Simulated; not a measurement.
# PdCs2Cd6, PBE: a self-consistent calculation at fixed positions

Program: an electronic-structure code (development build), plane waves with its own PAW datasets. The cell is a known structure type with other elements put in, at an estimated volume. It was generated, and needn't be a real material.

## Input

Lengths are in Å, energies in eV and positions fractional. Keys for the starting density, mixing and convergence are left out.

```yaml
crystal:
  lattice:
    - [0.0, 5.008745, 5.008745]
    - [5.008745, 0.0, 5.008745]
    - [5.008745, 5.008745, 0.0]
  atoms:
    - { symbol: Pd, position: [0.0, 0.0, 0.0] }
    - { symbol: Cs, position: [0.25, 0.25, 0.25] }
    - { symbol: Cs, position: [0.75, 0.75, 0.75] }
    - { symbol: Cd, position: [0.76201, 0.23799, 0.23799] }
    - { symbol: Cd, position: [0.23799, 0.76201, 0.23799] }
    - { symbol: Cd, position: [0.23799, 0.76201, 0.76201] }
    - { symbol: Cd, position: [0.76201, 0.23799, 0.76201] }
    - { symbol: Cd, position: [0.23799, 0.23799, 0.76201] }
    - { symbol: Cd, position: [0.76201, 0.76201, 0.23799] }
kpoints:
  mp_grid: { grid: [3, 3, 3], shift: [0.0, 0.0, 0.0] }
magnetization:
  spin_polarized: false
scf:
  occupations: { method: fermi_dirac }
  lower_state_search: "off"
hamiltonian:
  pseudopotentials: { kind: paw }
  xc: pbe
basis:
  ecutwfc: 420
```

## Result

- Free energy: -67837.9146 eV per cell, -7537.5461 eV per atom (its zero depends on the PAW datasets)
- Energy extrapolated to zero smearing: -67837.8365 eV per cell
- Valence electrons: 156
- k-points at the start of the run: 4
- Spin: not polarised

Electrons near each atom are the smooth valence density's integral over a sphere (radii in Å: Pd 1.40, Cs 1.40, Cd 1.40). The spheres may overlap, only waves up to 11 Å⁻¹ are summed, and the values aren't ionic charges.

| Atom | Electrons |
|---|---|
| Pd 1 | 18.07 |
| Cs 2 | 6.74 |
| Cs 3 | 6.74 |
| Cd 4 | 18.83 |
| Cd 5 | 18.83 |
| Cd 6 | 18.83 |
| Cd 7 | 18.83 |
| Cd 8 | 18.83 |
| Cd 9 | 18.83 |

Long-wave Fourier components of the smooth valence density, as its integral over the cell times exp(-iG·r), in electrons:

| h k l | d, Å | Re | Im |
|---|---|---|---|
| 0 0 1 | 5.784 | 23.9 | 0.00 |
| 0 1 0 | 5.784 | 23.9 | 0.00 |
| 1 0 0 | 5.784 | 23.9 | 0.00 |
| 1 1 1 | 5.784 | 23.9 | 0.00 |
| 0 1 1 | 5.009 | 38.3 | 0.00 |
| 1 0 1 | 5.009 | 38.3 | 0.00 |
| 1 1 0 | 5.009 | 38.3 | 0.00 |
| 0 1 -1 | 3.542 | -7.90 | 0.00 |
| 1 0 -1 | 3.542 | -7.90 | 0.00 |
| 1 1 2 | 3.542 | -7.90 | 0.00 |
| 1 2 1 | 3.542 | -7.90 | 0.00 |
| 1 -1 0 | 3.542 | -7.90 | 0.00 |
| 2 1 1 | 3.542 | -7.90 | 0.00 |
| 0 1 2 | 3.020 | 9.68 | 0.00 |

This state isn't known to be the ground state.
